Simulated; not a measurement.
# Ni2FSi2, HSE06: a self-consistent calculation at fixed positions

Program: an electronic-structure code (development build), plane waves with its own PAW datasets. The cell is a known structure type with other elements put in, at an estimated volume. It was generated, and needn't be a real material.

## Input

Lengths are in Å, energies in eV and positions fractional. Keys for the starting density, mixing and convergence are left out.

```yaml
crystal:
  lattice:
    - [0.0, 3.61723771, 0.0]
    - [3.61723771, 0.0, 0.0]
    - [1.80861935, 1.80861935, -4.29299373]
  atoms:
    - { symbol: Ni, position: [0.75, 0.25, 0.5], spin: 2.0 }
    - { symbol: Ni, position: [0.25, 0.75, 0.5], spin: -2.0 }
    - { symbol: F, position: [0.0, 0.0, 0.0], spin: 0.0 }
    - { symbol: Si, position: [0.371, 0.371, 0.258], spin: 0.0 }
    - { symbol: Si, position: [0.629, 0.629, 0.742], spin: 0.0 }
kpoints:
  mp_grid: { grid: [5, 5, 4], shift: [0, 0, 0] }
magnetization:
  spin_polarized: true
scf:
  occupations: { method: gaussian, width: 0.1425 }
hamiltonian:
  pseudopotentials: { kind: paw }
  xc: hse06
basis:
  ecutwfc: 420
```

## Result

- Free energy: -13753.0507 eV per cell, -2750.6101 eV per atom (its zero depends on the PAW datasets)
- Energy extrapolated to zero smearing: -13753.0471 eV per cell
- Valence electrons: 51
- k-points at the start of the run: 33
- Spin: collinear, with every site's spin moment under 0.01 μB

Electrons near each atom are the smooth valence density's integral over a sphere (radii in Å: Ni 1.38, F 0.96, Si 1.40). The spheres may overlap, only waves up to 11 Å⁻¹ are summed, and the values aren't ionic charges.

| Atom | Electrons |
|---|---|
| Ni 1 | 18.69 |
| Ni 2 | 18.69 |
| F 3 | 6.66 |
| Si 4 | 4.50 |
| Si 5 | 4.50 |

Long-wave Fourier components of the smooth valence density, as its integral over the cell times exp(-iG·r), in electrons:

| h k l | d, Å | Re | Im |
|---|---|---|---|
| 0 0 1 | 4.293 | -25.2 | 0.00 |
| 0 1 0 | 3.333 | 3.90 | 0.00 |
| 0 1 1 | 3.333 | 3.90 | 0.00 |
| 1 0 0 | 3.333 | 3.90 | 0.00 |
| 1 0 1 | 3.333 | 3.90 | 0.00 |
| 1 1 1 | 2.558 | -18.7 | 0.00 |
| 1 -1 0 | 2.558 | -18.7 | 0.00 |
| 0 1 2 | 2.244 | 4.96 | 0.00 |
| 1 0 2 | 2.244 | 4.96 | 0.00 |
| 0 1 -1 | 2.244 | 4.96 | 0.00 |
| 1 0 -1 | 2.244 | 4.96 | 0.00 |
| 1 1 2 | 2.197 | 27.1 | 0.00 |
| 1 -1 1 | 2.197 | 27.1 | 0.00 |
| 1 -1 -1 | 2.197 | 27.1 | 0.00 |

This state isn't known to be the ground state.
